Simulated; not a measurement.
# Mg2Ti2O5, PBE: a self-consistent calculation at fixed positions

Program: an electronic-structure code (development build), plane waves with its own PAW datasets. The cell is a crystal's, with a point defect. It was generated, and needn't be a real material.

## Input

Lengths are in Å, energies in eV and positions fractional. Keys for the starting density, mixing and convergence are left out.

```yaml
crystal:
  lattice:
    - [2.657578, 4.477353, 0.019802]
    - [-2.581091, 4.433194, -0.093169]
    - [-2.503048, 1.424187, 4.786384]
  atoms:
    - { symbol: Mg, position: [0.337831, 0.320666, 0.087611] }
    - { symbol: Mg, position: [0.654856, 0.741763, 0.901403] }
    - { symbol: Ti, position: [0.139448, 0.687451, 0.502501] }
    - { symbol: Ti, position: [0.844027, 0.34382, 0.544326] }
    - { symbol: O, position: [0.578928, 0.208638, 0.737262] }
    - { symbol: O, position: [0.970923, 0.456738, 0.758768] }
    - { symbol: O, position: [0.450976, 0.752044, 0.303482] }
    - { symbol: O, position: [0.730027, 0.173108, 0.250203] }
    - { symbol: O, position: [0.070522, 0.494943, 0.253013] }
kpoints:
  mp_grid: { grid: [4, 5, 4], shift: [0.0, 0.0, 0.5] }
magnetization:
  spin_polarized: false
scf:
  occupations: { method: fermi_dirac }
  lower_state_search: "off"
hamiltonian:
  pseudopotentials: { kind: paw }
  xc: pbe
basis:
  ecutwfc: 420
```

## Result

- Free energy: -11692.7781 eV per cell, -1299.1976 eV per atom (its zero depends on the PAW datasets)
- Energy extrapolated to zero smearing: -11692.7435 eV per cell
- Valence electrons: 74
- k-points at the start of the run: 40
- Spin: not polarised

Electrons near each atom are the smooth valence density's integral over a sphere (radii in Å: Mg 1.40, Ti 1.40, O 0.95). The spheres may overlap, only waves up to 11 Å⁻¹ are summed, and the values aren't ionic charges.

| Atom | Electrons |
|---|---|
| Mg 1 | 10.02 |
| Mg 2 | 9.16 |
| Ti 3 | 11.17 |
| Ti 4 | 11.76 |
| O 5 | 5.69 |
| O 6 | 5.83 |
| O 7 | 5.65 |
| O 8 | 5.64 |
| O 9 | 5.73 |

Long-wave Fourier components of the smooth valence density, as its integral over the cell times exp(-iG·r), in electrons:

| h k l | d, Å | Re | Im |
|---|---|---|---|
| 0 0 1 | 4.851 | -6.64 | -2.07 |
| 1 0 0 | 4.377 | 1.63 | 5.22 |
| 1 1 0 | 4.279 | -5.57 | 4.59 |
| 0 1 1 | 4.227 | 4.49 | -2.88 |
| 0 1 0 | 3.894 | -17.9 | -4.42 |
| 1 0 -1 | 3.808 | -3.88 | -2.37 |
| 1 1 1 | 3.771 | -10.5 | -1.73 |
| 1 0 1 | 2.882 | -22.1 | 1.58 |
| 1 1 -1 | 2.841 | -19.1 | 6.53 |
| 0 1 2 | 2.763 | -19.8 | 10.2 |
| 1 -1 -1 | 2.617 | 15.7 | 3.36 |
| 2 1 0 | 2.603 | 11.8 | 1.99 |
| 1 2 1 | 2.564 | 17.6 | -12.0 |
| 0 1 -1 | 2.493 | 3.49 | -1.19 |

This state isn't known to be the ground state.
